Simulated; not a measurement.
# RhN2, B3LYP: a self-consistent calculation at fixed positions

Program: an electronic-structure code (development build), plane waves with its own PAW datasets. The system is an isolated atom, molecule or cluster in a periodic box.

## Input

Lengths are in Å, energies in eV and positions fractional. Keys for the starting density, mixing and convergence are left out.

```yaml
crystal:
  lattice:
    - [12.536383, 0.0, 0.0]
    - [0.0, 12.766215, 0.0]
    - [0.0, 0.0, 12.301798]
  atoms:
    - { symbol: Rh, position: [0.534225318, 0.487737404, 0.439645288] }
    - { symbol: "N", position: [0.431418477, 0.576348389, 0.465072148] }
    - { symbol: "N", position: [0.568581523, 0.423651611, 0.560354712] }
kpoints:
  mp_grid: { grid: [1, 1, 1], shift: [0, 0, 0] }
magnetization:
  spin_polarized: false
scf:
  occupations: { method: fermi_dirac, width: 0.0136 }
hamiltonian:
  pseudopotentials: { kind: paw }
  xc: b3lyp
basis:
  ecutwfc: 420
```

## Result

- Free energy: -7176.9351 eV per cell, -2392.3117 eV per atom (its zero depends on the PAW datasets)
- Valence electrons: 27
- k-points at the start of the run: 1
- Spin: not polarised

Electrons near each atom are the smooth valence density's integral over a sphere (radii in Å: Rh 1.40, N 1.02). The spheres may overlap, only waves up to 11 Å⁻¹ are summed, and the values aren't ionic charges.

| Atom | Electrons |
|---|---|
| Rh 1 | 16.85 |
| N 2 | 4.60 |
| N 3 | 4.59 |

Long-wave Fourier components of the smooth valence density, as its integral over the cell times exp(-iG·r), in electrons:

| h k l | d, Å | Re | Im |
|---|---|---|---|
| 0 1 0 | 12.766 | -25.0 | -1.22 |
| 1 0 0 | 12.536 | -24.9 | 3.37 |
| 0 0 1 | 12.302 | -24.6 | -5.06 |
| 1 1 0 | 8.945 | 25.3 | -2.10 |
| 1 -1 0 | 8.945 | 21.0 | -4.43 |
| 0 1 1 | 8.858 | 23.7 | 5.97 |
| 0 1 -1 | 8.858 | 21.9 | -4.00 |
| 1 0 1 | 8.780 | 22.7 | 1.90 |
| 1 0 -1 | 8.780 | 22.8 | -7.83 |
| 1 1 1 | 7.234 | -24.0 | -2.78 |
| 1 1 -1 | 7.234 | -22.2 | 6.65 |
| 1 -1 1 | 7.234 | -18.4 | -1.02 |
| 1 -1 -1 | 7.234 | -19.8 | 8.71 |
| 0 2 0 | 6.383 | 19.9 | 2.23 |

This state isn't known to be the ground state.
